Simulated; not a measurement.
# In2Zn2P2Cl2Se2Ge2Hf2, r2SCAN: a self-consistent calculation at fixed positions

Program: an electronic-structure code (development build), plane waves with its own PAW datasets. The cell is a stack of two films. It was generated, and needn't be a real material.

## Input

Lengths are in Å, energies in eV and positions fractional. Keys for the starting density, mixing and convergence are left out.

```yaml
crystal:
  lattice:
    - [3.865338, -0.000185, -0.029912]
    - [-0.000416, 8.845387, -0.020391]
    - [-0.06543, -0.019819, 8.556119]
  atoms:
    - { symbol: In, position: [0.014713, 0.272235, 0.433132] }
    - { symbol: In, position: [0.506817, 0.613382, 0.109416] }
    - { symbol: Zn, position: [0.424795, 0.90695, 0.416488] }
    - { symbol: Zn, position: [0.996278, 0.961268, 0.134924] }
    - { symbol: P, position: [0.542787, 0.085478, 0.146123] }
    - { symbol: P, position: [0.017137, 0.801315, 0.404292] }
    - { symbol: Cl, position: [0.441439, 0.432533, 0.431159] }
    - { symbol: Cl, position: [0.962752, 0.442379, 0.143506] }
    - { symbol: Se, position: [0.068088, 0.116783, 0.694229] }
    - { symbol: Se, position: [0.595243, 0.883421, 0.889458] }
    - { symbol: Ge, position: [0.584196, 0.506337, 0.68821] }
    - { symbol: Ge, position: [0.12323, 0.501732, 0.886482] }
    - { symbol: Hf, position: [0.087317, 0.756851, 0.69213] }
    - { symbol: Hf, position: [0.569902, 0.239957, 0.871384] }
kpoints:
  mp_grid: { grid: [5, 2, 2], shift: [0.0, 0.5, 0.5] }
magnetization:
  spin_polarized: false
scf:
  occupations: { method: cold, width: 0.0136 }
  lower_state_search: "off"
hamiltonian:
  pseudopotentials: { kind: paw }
  xc: r2scan
basis:
  ecutwfc: 500
```

## Result

- Free energy: -72588.0886 eV per cell, -5184.8635 eV per atom (its zero depends on the PAW datasets)
- Energy extrapolated to zero smearing: -72588.0883 eV per cell
- Valence electrons: 186
- k-points at the start of the run: 10
- Spin: not polarised

Electrons near each atom are the smooth valence density's integral over a sphere (radii in Å: In 1.40, Zn 1.40, P 1.39, Cl 1.28, Se 1.40, Ge 1.40, Hf 1.40). The spheres may overlap, only waves up to 11 Å⁻¹ are summed, and the values aren't ionic charges.

| Atom | Electrons |
|---|---|
| In 1 | 11.61 |
| In 2 | 11.58 |
| Zn 3 | 11.77 |
| Zn 4 | 11.52 |
| P 5 | 4.72 |
| P 6 | 5.22 |
| Cl 7 | 6.49 |
| Cl 8 | 6.45 |
| Se 9 | 15.16 |
| Se 10 | 15.12 |
| Ge 11 | 13.13 |
| Ge 12 | 13.26 |
| Hf 13 | 23.83 |
| Hf 14 | 23.79 |

Long-wave Fourier components of the smooth valence density, as its integral over the cell times exp(-iG·r), in electrons:

| h k l | d, Å | Re | Im |
|---|---|---|---|
| 0 1 0 | 8.845 | 1.83 | 2.75 |
| 0 0 1 | 8.555 | 12.8 | 44.9 |
| 0 1 -1 | 6.164 | -3.36 | -0.44 |
| 0 1 1 | 6.135 | -2.68 | -9.14 |
| 0 2 0 | 4.423 | -5.40 | 10.9 |
| 0 0 2 | 4.278 | -16.5 | 10.1 |
| 0 2 -1 | 3.936 | 0.99 | 16.4 |
| 0 2 1 | 3.921 | 22.4 | -29.0 |
| 1 0 0 | 3.865 | -0.30 | -6.94 |
| 0 1 -2 | 3.858 | -27.0 | -11.8 |
| 0 1 2 | 3.844 | 24.6 | -4.50 |
| 1 0 -1 | 3.543 | -20.9 | 14.5 |
| 1 -1 0 | 3.542 | -3.78 | -5.52 |
| 1 1 0 | 3.542 | 19.4 | 7.67 |

This state isn't known to be the ground state.
